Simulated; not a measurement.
# As2EuHf2, a composed functional: a self-consistent calculation at fixed positions

Program: an electronic-structure code (development build), plane waves with its own PAW datasets. The cell is a known structure type with other elements put in, then strained and with its atoms displaced. It was generated, and needn't be a real material.

## Input

Lengths are in Å, energies in eV and positions fractional. Keys for the starting density, mixing and convergence are left out.

```yaml
crystal:
  lattice:
    - [2.285477, 3.927538, 0.00991]
    - [-2.245864, 3.904668, -0.03241]
    - [0.071323, -0.021893, 7.586113]
  atoms:
    - { symbol: As, position: [0.34466, 0.30929, 0.274317] }
    - { symbol: As, position: [0.692288, 0.683966, 0.755064] }
    - { symbol: Eu, position: [0.94264, 0.024636, 0.002169] }
    - { symbol: Hf, position: [0.326272, 0.340856, 0.62876] }
    - { symbol: Hf, position: [0.662053, 0.679492, 0.38313] }
kpoints:
  mp_grid: { grid: [5, 5, 3], shift: [0.0, 0.5, 0.0] }
magnetization:
  spin_polarized: false
scf:
  occupations: { method: gaussian, width: 0.0163 }
  lower_state_search: "off"
hamiltonian:
  pseudopotentials: { kind: paw }
  xc: { exchange: pbe, correlation: pbe }
basis:
  ecutwfc: 420
```

## Result

- Free energy: -49917.5651 eV per cell, -9983.5130 eV per atom (its zero depends on the PAW datasets)
- Energy extrapolated to zero smearing: -49917.5629 eV per cell
- Valence electrons: 99
- k-points at the start of the run: 38
- Spin: not polarised

Electrons near each atom are the smooth valence density's integral over a sphere (radii in Å: As 1.40, Eu 1.40, Hf 1.40). The spheres may overlap, only waves up to 11 Å⁻¹ are summed, and the values aren't ionic charges.

| Atom | Electrons |
|---|---|
| As 1 | 14.26 |
| As 2 | 14.21 |
| Eu 3 | 14.68 |
| Hf 4 | 23.94 |
| Hf 5 | 23.94 |

Long-wave Fourier components of the smooth valence density, as its integral over the cell times exp(-iG·r), in electrons:

| h k l | d, Å | Re | Im |
|---|---|---|---|
| 0 0 1 | 7.585 | -21.1 | 1.25 |
| 1 0 0 | 3.939 | -19.6 | 4.72 |
| 1 1 0 | 3.916 | -24.5 | 4.42 |
| 0 1 0 | 3.905 | -16.8 | -0.76 |
| 0 0 2 | 3.792 | -9.78 | 3.80 |
| 1 0 1 | 3.515 | 28.2 | 7.70 |
| 0 1 -1 | 3.499 | 21.6 | 1.10 |
| 1 1 -1 | 3.488 | 31.3 | 2.78 |
| 1 0 -1 | 3.477 | 20.7 | 2.78 |
| 1 1 1 | 3.471 | 19.6 | -0.66 |
| 0 1 1 | 3.445 | 26.8 | -4.05 |
| 1 0 2 | 2.751 | -10.2 | 0.78 |
| 0 1 -2 | 2.747 | 41.8 | 0.21 |
| 1 1 -2 | 2.732 | -5.79 | 1.92 |

This state isn't known to be the ground state.
